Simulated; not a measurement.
# CrF6Mg, a composed functional: a self-consistent calculation at fixed positions

Program: an electronic-structure code (development build), plane waves with its own PAW datasets. The cell matches entry 1525281 of the Crystallography Open Database, at 1.031 times its volume per atom.

## Input

Lengths are in Å, energies in eV and positions fractional. Keys for the starting density, mixing and convergence are left out.

```yaml
crystal:
  lattice:
    - [5.14378, 0.0, 0.0]
    - [-2.57189, 4.454649, 0.0]
    - [0.0, -2.969762, 4.426419]
  atoms:
    - { symbol: Cr, position: [0.0, 0.0, 0.0] }
    - { symbol: F, position: [0.245, 0.9, 0.76] }
    - { symbol: F, position: [0.86, 0.105, 0.76] }
    - { symbol: F, position: [0.655, 0.515, 0.76] }
    - { symbol: F, position: [0.755, 0.1, 0.24] }
    - { symbol: F, position: [0.14, 0.895, 0.24] }
    - { symbol: F, position: [0.345, 0.485, 0.24] }
    - { symbol: Mg, position: [0.5, 0.0, 0.5] }
kpoints:
  mp_grid: { grid: [4, 5, 4], shift: [0.0, 0.5, 0.0] }
magnetization:
  spin_polarized: false
scf:
  occupations: { method: cold, width: 0.017 }
  lower_state_search: "off"
hamiltonian:
  pseudopotentials: { kind: paw }
  xc: { exchange: { slater: 0.27, rpbe: 0.73 }, correlation: pbe }
basis:
  ecutwfc: 420
```

## Result

- Free energy: -10101.2990 eV per cell, -1262.6624 eV per atom (its zero depends on the PAW datasets)
- Energy extrapolated to zero smearing: -10101.2993 eV per cell
- Valence electrons: 66
- k-points at the start of the run: 42
- Spin: not polarised

Electrons near each atom are the smooth valence density's integral over a sphere (radii in Å: Cr 1.40, F 0.96, Mg 1.40). The spheres may overlap, only waves up to 11 Å⁻¹ are summed, and the values aren't ionic charges.

| Atom | Electrons |
|---|---|
| Cr 1 | 14.61 |
| F 2 | 6.71 |
| F 3 | 6.71 |
| F 4 | 6.71 |
| F 5 | 6.71 |
| F 6 | 6.71 |
| F 7 | 6.71 |
| Mg 8 | 9.85 |

Long-wave Fourier components of the smooth valence density, as its integral over the cell times exp(-iG·r), in electrons:

| h k l | d, Å | Re | Im |
|---|---|---|---|
| 0 0 1 | 4.426 | 5.32 | 0.00 |
| 0 1 -1 | 4.223 | 4.18 | 0.00 |
| 1 0 0 | 4.223 | 4.18 | 0.00 |
| 1 -1 0 | 4.223 | 4.18 | 0.00 |
| 0 1 0 | 3.699 | 25.0 | 0.00 |
| 1 0 -1 | 3.699 | 25.0 | 0.00 |
| 1 -1 1 | 3.699 | 25.0 | 0.00 |
| 0 1 -2 | 2.662 | 9.08 | 0.00 |
| 1 0 1 | 2.662 | 9.08 | 0.00 |
| 1 -1 -1 | 2.662 | 9.08 | 0.00 |
| 1 1 -1 | 2.572 | 1.75 | 0.00 |
| 1 -2 1 | 2.572 | 1.75 | 0.00 |
| 2 -1 0 | 2.572 | 1.75 | 0.00 |
| 1 0 -2 | 2.281 | 0.91 | 0.00 |

This state isn't known to be the ground state.
